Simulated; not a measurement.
# GeFe4O8, r2SCAN: a self-consistent calculation at fixed positions

Program: an electronic-structure code (development build), plane waves with its own PAW datasets. The cell is a crystal's, with a point defect. It was generated, and needn't be a real material.

## Input

Lengths are in Å, energies in eV and positions fractional. Keys for the starting density, mixing and convergence are left out.

```yaml
crystal:
  lattice:
    - [0.085031, 4.17504, 4.24442]
    - [4.283352, 0.039112, 4.290339]
    - [4.3409, 4.278506, -0.018436]
  atoms:
    - { symbol: Ge, position: [0.138915, 0.156297, 0.102488] }
    - { symbol: Fe, position: [0.499564, 0.45347, 0.537265] }
    - { symbol: Fe, position: [0.016975, 0.478037, 0.501936] }
    - { symbol: Fe, position: [0.555215, 0.506366, 0.976502] }
    - { symbol: Fe, position: [0.483699, 0.041021, 0.490554] }
    - { symbol: O, position: [0.288033, 0.19136, 0.261057] }
    - { symbol: O, position: [0.248451, 0.730952, 0.776247] }
    - { symbol: O, position: [0.272395, 0.258461, 0.697737] }
    - { symbol: O, position: [0.722306, 0.278789, 0.766407] }
    - { symbol: O, position: [0.798038, 0.195674, 0.217413] }
    - { symbol: O, position: [0.707608, 0.760309, 0.744668] }
    - { symbol: O, position: [0.201677, 0.754388, 0.218789] }
    - { symbol: O, position: [0.708586, 0.781823, 0.273383] }
kpoints:
  mp_grid: { grid: [4, 4, 4], shift: [0.0, 0.0, 0.0] }
magnetization:
  spin_polarized: false
scf:
  occupations: { method: fermi_dirac, width: 0.0356 }
  lower_state_search: "off"
hamiltonian:
  pseudopotentials: { kind: paw }
  xc: r2scan
basis:
  ecutwfc: 500
```

## Result

- Free energy: -26780.7654 eV per cell, -2060.0589 eV per atom (its zero depends on the PAW datasets)
- Energy extrapolated to zero smearing: -26780.7223 eV per cell
- Valence electrons: 126
- k-points at the start of the run: 36
- Spin: not polarised

Electrons near each atom are the smooth valence density's integral over a sphere (radii in Å: Ge 1.40, Fe 1.40, O 0.95). The spheres may overlap, only waves up to 11 Å⁻¹ are summed, and the values aren't ionic charges.

| Atom | Electrons |
|---|---|
| Ge 1 | 14.02 |
| Fe 2 | 15.79 |
| Fe 3 | 15.69 |
| Fe 4 | 16.18 |
| Fe 5 | 16.44 |
| O 6 | 5.78 |
| O 7 | 5.41 |
| O 8 | 5.83 |
| O 9 | 5.58 |
| O 10 | 5.77 |
| O 11 | 5.59 |
| O 12 | 5.58 |
| O 13 | 5.44 |

Long-wave Fourier components of the smooth valence density, as its integral over the cell times exp(-iG·r), in electrons:

| h k l | d, Å | Re | Im |
|---|---|---|---|
| 0 0 1 | 4.978 | -17.4 | -2.49 |
| 1 1 1 | 4.949 | 24.4 | -11.0 |
| 0 1 0 | 4.888 | -17.2 | -17.5 |
| 1 0 0 | 4.817 | -21.5 | -7.19 |
| 1 1 0 | 4.276 | -4.29 | -8.78 |
| 0 1 1 | 4.268 | -0.10 | -12.2 |
| 1 0 1 | 4.205 | 1.37 | -10.2 |
| 1 1 2 | 3.047 | -8.95 | -3.41 |
| 1 2 1 | 3.031 | -9.95 | 5.83 |
| 0 1 -1 | 3.022 | 7.94 | 16.6 |
| 1 0 -1 | 3.010 | 11.5 | 11.2 |
| 2 1 1 | 2.975 | -6.49 | 4.85 |
| 1 -1 0 | 2.946 | 9.38 | -6.11 |
| 1 2 2 | 2.596 | -20.4 | 11.3 |

This state isn't known to be the ground state.
